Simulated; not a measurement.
# Zn2GdSb2Au4Lu2In2, a composed functional: a self-consistent calculation at fixed positions

Program: an electronic-structure code (development build), plane waves with its own PAW datasets. The cell is a stack of two films. It was generated, and needn't be a real material.

## Input

Lengths are in Å, energies in eV and positions fractional. Keys for the starting density, mixing and convergence are left out.

```yaml
crystal:
  lattice:
    - [4.490389, 0.05736, -0.053181]
    - [-2.19552, 3.747781, 0.036188]
    - [-0.184785, 0.038504, 15.172089]
  atoms:
    - { symbol: Zn, position: [0.79858, 0.983967, 0.057595] }
    - { symbol: Zn, position: [0.146897, 0.720229, 0.393134] }
    - { symbol: Gd, position: [0.489215, 0.370311, 0.222251] }
    - { symbol: Sb, position: [0.805711, 0.994286, 0.339377] }
    - { symbol: Sb, position: [0.166406, 0.723557, 0.110617] }
    - { symbol: Au, position: [0.572303, 0.453665, 0.509297] }
    - { symbol: Au, position: [0.214831, 0.791245, 0.764068] }
    - { symbol: Au, position: [0.916049, 0.173416, 0.631559] }
    - { symbol: Au, position: [0.554828, 0.483566, 0.883714] }
    - { symbol: Lu, position: [0.565437, 0.473257, 0.699613] }
    - { symbol: Lu, position: [0.210784, 0.819487, 0.948528] }
    - { symbol: In, position: [0.23673, 0.808607, 0.562744] }
    - { symbol: In, position: [0.887856, 0.133002, 0.816319] }
kpoints:
  mp_grid: { grid: [5, 5, 2], shift: [0.0, 0.5, 0.0] }
magnetization:
  spin_polarized: false
scf:
  occupations: { method: fermi_dirac }
  lower_state_search: "off"
hamiltonian:
  pseudopotentials: { kind: paw }
  xc: { exchange: { b88: 0.26, pbe: 0.74 }, correlation: pbe }
basis:
  ecutwfc: 420
```

## Result

- Free energy: -122285.6728 eV per cell, -9406.5902 eV per atom (its zero depends on the PAW datasets)
- Energy extrapolated to zero smearing: -122285.1795 eV per cell
- Valence electrons: 224
- k-points at the start of the run: 26
- Spin: not polarised

Electrons near each atom are the smooth valence density's integral over a sphere (radii in Å: Zn 1.40, Gd 1.40, Sb 1.40, Au 1.40, Lu 1.40, In 1.40). The spheres may overlap, only waves up to 11 Å⁻¹ are summed, and the values aren't ionic charges.

| Atom | Electrons |
|---|---|
| Zn 1 | 11.35 |
| Zn 2 | 11.34 |
| Gd 3 | 15.93 |
| Sb 4 | 13.28 |
| Sb 5 | 13.56 |
| Au 6 | 17.94 |
| Au 7 | 18.27 |
| Au 8 | 18.15 |
| Au 9 | 18.19 |
| Lu 10 | 23.33 |
| Lu 11 | 23.29 |
| In 12 | 11.82 |
| In 13 | 11.91 |

Long-wave Fourier components of the smooth valence density, as its integral over the cell times exp(-iG·r), in electrons:

| h k l | d, Å | Re | Im |
|---|---|---|---|
| 0 0 1 | 15.169 | 1.66 | 42.8 |
| 0 0 2 | 7.584 | -6.89 | -1.55 |
| 0 0 3 | 5.056 | 7.39 | 3.75 |
| 1 0 0 | 3.903 | -11.1 | -8.65 |
| 1 -1 0 | 3.815 | 1.63 | -23.7 |
| 1 0 -1 | 3.796 | 3.35 | -11.1 |
| 0 0 4 | 3.792 | -4.51 | 7.36 |
| 0 1 0 | 3.776 | -10.8 | 23.7 |
| 1 0 1 | 3.764 | 6.89 | -21.4 |
| 1 -1 -1 | 3.720 | -17.1 | -6.09 |
| 1 -1 1 | 3.679 | -5.10 | -2.17 |
| 0 1 1 | 3.668 | 15.2 | 7.23 |
| 0 1 -1 | 3.659 | 12.2 | 31.2 |
| 1 0 -2 | 3.496 | 4.60 | -13.0 |

This state isn't known to be the ground state.
